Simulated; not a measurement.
# P8Zn4, a composed functional: a self-consistent calculation at fixed positions

Program: an electronic-structure code (development build), plane waves with its own PAW datasets. The cell is a known structure type with other elements put in, at an estimated volume, with no exact symmetry. It was generated, and needn't be a real material.

## Input

Lengths are in Å, energies in eV and positions fractional. Keys for the starting density, mixing and convergence are left out.

```yaml
crystal:
  lattice:
    - [9.34814358, 0.0003766, 0.0209271]
    - [0.00020614, 5.10458524, 0.00955773]
    - [0.01093034, 0.0091395, 4.8948643]
  atoms:
    - { symbol: P, position: [0.992097, 0.271786, 0.926606] }
    - { symbol: P, position: [0.009401, 0.721487, 0.439733] }
    - { symbol: P, position: [0.501463, 0.760707, 0.432284] }
    - { symbol: P, position: [0.489223, 0.233865, 0.938214] }
    - { symbol: P, position: [0.114932, 0.440093, 0.586781] }
    - { symbol: P, position: [0.877508, 0.548257, 0.08935] }
    - { symbol: P, position: [0.380822, 0.944313, 0.076317] }
    - { symbol: P, position: [0.624911, 0.04757, 0.582751] }
    - { symbol: Zn, position: [0.152686, 0.1078, 0.255188] }
    - { symbol: Zn, position: [0.847946, 0.88116, 0.761705] }
    - { symbol: Zn, position: [0.344741, 0.596589, 0.760241] }
    - { symbol: Zn, position: [0.654516, 0.397684, 0.265976] }
kpoints:
  mp_grid: { grid: [2, 4, 4], shift: [0.5, 0.0, 0.0] }
magnetization:
  spin_polarized: false
scf:
  occupations: { method: fermi_dirac }
  lower_state_search: "off"
hamiltonian:
  pseudopotentials: { kind: paw }
  xc: { exchange: { b88: 0.63, slater: 0.37 }, correlation: lyp }
basis:
  ecutwfc: 420
```

## Result

- Free energy: -19078.9707 eV per cell, -1589.9142 eV per atom (its zero depends on the PAW datasets)
- Energy extrapolated to zero smearing: -19078.9704 eV per cell
- Valence electrons: 88
- k-points at the start of the run: 16
- Spin: not polarised

Electrons near each atom are the smooth valence density's integral over a sphere (radii in Å: P 1.39, Zn 1.40). The spheres may overlap, only waves up to 11 Å⁻¹ are summed, and the values aren't ionic charges.

| Atom | Electrons |
|---|---|
| P 1 | 5.12 |
| P 2 | 5.13 |
| P 3 | 4.97 |
| P 4 | 5.04 |
| P 5 | 5.21 |
| P 6 | 5.05 |
| P 7 | 5.09 |
| P 8 | 4.90 |
| Zn 9 | 11.42 |
| Zn 10 | 11.47 |
| Zn 11 | 11.47 |
| Zn 12 | 11.46 |

Long-wave Fourier components of the smooth valence density, as its integral over the cell times exp(-iG·r), in electrons:

| h k l | d, Å | Re | Im |
|---|---|---|---|
| 1 0 0 | 9.348 | 0.43 | -0.08 |
| 0 1 0 | 5.105 | -1.59 | 0.15 |
| 0 0 1 | 4.895 | 0.03 | 0.22 |
| 2 0 0 | 4.674 | -0.44 | 0.33 |
| 1 1 0 | 4.480 | 6.74 | -0.08 |
| 1 -1 0 | 4.480 | 8.61 | -0.41 |
| 1 0 1 | 4.344 | 0.34 | -0.22 |
| 1 0 -1 | 4.328 | -0.17 | -0.94 |
| 0 1 1 | 3.540 | -16.6 | -4.96 |
| 0 1 -1 | 3.526 | 18.0 | -4.03 |
| 2 1 0 | 3.447 | -22.8 | -0.65 |
| 2 -1 0 | 3.447 | 23.3 | -0.47 |
| 2 0 1 | 3.388 | -29.7 | 10.9 |
| 2 0 -1 | 3.373 | 29.4 | 10.6 |

This state isn't known to be the ground state.
